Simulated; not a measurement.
# Rb2S8Ce2Si2, PBE: a self-consistent calculation at fixed positions

Program: an electronic-structure code (development build), plane waves with its own PAW datasets. The cell is a known structure type with other elements put in, then strained and with its atoms displaced. It was generated, and needn't be a real material.

## Input

Lengths are in Å, energies in eV and positions fractional. Keys for the starting density, mixing and convergence are left out.

```yaml
crystal:
  lattice:
    - [6.2679, -0.036249, -0.120088]
    - [-0.036641, 6.762702, 0.203284]
    - [-2.665202, 0.269755, 8.277214]
  atoms:
    - { symbol: Rb, position: [0.720371, 0.229881, 0.929893] }
    - { symbol: Rb, position: [0.288469, 0.745913, 0.063693] }
    - { symbol: S, position: [0.99233, 0.004153, 0.26559] }
    - { symbol: S, position: [0.001799, 0.51341, 0.732392] }
    - { symbol: S, position: [0.996138, 0.00825, 0.731533] }
    - { symbol: S, position: [0.997911, 0.491481, 0.260153] }
    - { symbol: Ce, position: [0.788273, 0.263582, 0.439906] }
    - { symbol: Ce, position: [0.25406, 0.730587, 0.538925] }
    - { symbol: Si, position: [0.192051, 0.263214, 0.309643] }
    - { symbol: Si, position: [0.797872, 0.755421, 0.693105] }
    - { symbol: S, position: [0.411789, 0.249669, 0.168603] }
    - { symbol: S, position: [0.592138, 0.744941, 0.833299] }
    - { symbol: S, position: [0.412457, 0.254085, 0.563128] }
    - { symbol: S, position: [0.611361, 0.732293, 0.452258] }
kpoints:
  mp_grid: { grid: [3, 3, 3], shift: [0.0, 0.0, 0.0] }
magnetization:
  spin_polarized: false
scf:
  occupations: { method: fermi_dirac }
  lower_state_search: "off"
hamiltonian:
  pseudopotentials: { kind: paw }
  xc: pbe
basis:
  ecutwfc: 420
```

## Result

- Free energy: -28191.9937 eV per cell, -2013.7138 eV per atom (its zero depends on the PAW datasets)
- Energy extrapolated to zero smearing: -28191.6646 eV per cell
- Valence electrons: 98
- k-points at the start of the run: 14
- Spin: not polarised

Electrons near each atom are the smooth valence density's integral over a sphere (radii in Å: Rb 1.40, S 1.32, Ce 1.40, Si 1.40). The spheres may overlap, only waves up to 11 Å⁻¹ are summed, and the values aren't ionic charges.

| Atom | Electrons |
|---|---|
| Rb 1 | 7.48 |
| Rb 2 | 7.47 |
| S 3 | 5.47 |
| S 4 | 5.53 |
| S 5 | 5.48 |
| S 6 | 5.68 |
| Ce 7 | 9.31 |
| Ce 8 | 9.33 |
| Si 9 | 4.49 |
| Si 10 | 4.62 |
| S 11 | 5.46 |
| S 12 | 5.53 |
| S 13 | 5.40 |
| S 14 | 5.58 |

Long-wave Fourier components of the smooth valence density, as its integral over the cell times exp(-iG·r), in electrons:

| h k l | d, Å | Re | Im |
|---|---|---|---|
| 0 0 1 | 8.213 | -14.4 | -0.48 |
| 0 1 0 | 6.753 | -2.19 | -0.31 |
| 1 0 0 | 5.929 | 4.11 | 0.94 |
| 1 0 -1 | 5.779 | 3.91 | 1.24 |
| 0 1 1 | 5.379 | -7.46 | 0.48 |
| 0 1 -1 | 5.067 | 12.3 | -0.83 |
| 1 1 0 | 4.475 | 13.2 | -0.77 |
| 1 -1 -1 | 4.467 | -0.10 | -1.64 |
| 1 -1 0 | 4.437 | -12.5 | 3.59 |
| 1 1 -1 | 4.318 | 0.46 | 2.56 |
| 1 0 1 | 4.203 | -8.83 | -1.08 |
| 0 0 2 | 4.107 | 2.23 | 0.82 |
| 1 0 -2 | 4.046 | 1.84 | -2.86 |
| 1 1 1 | 3.630 | 0.44 | 1.01 |

This state isn't known to be the ground state.
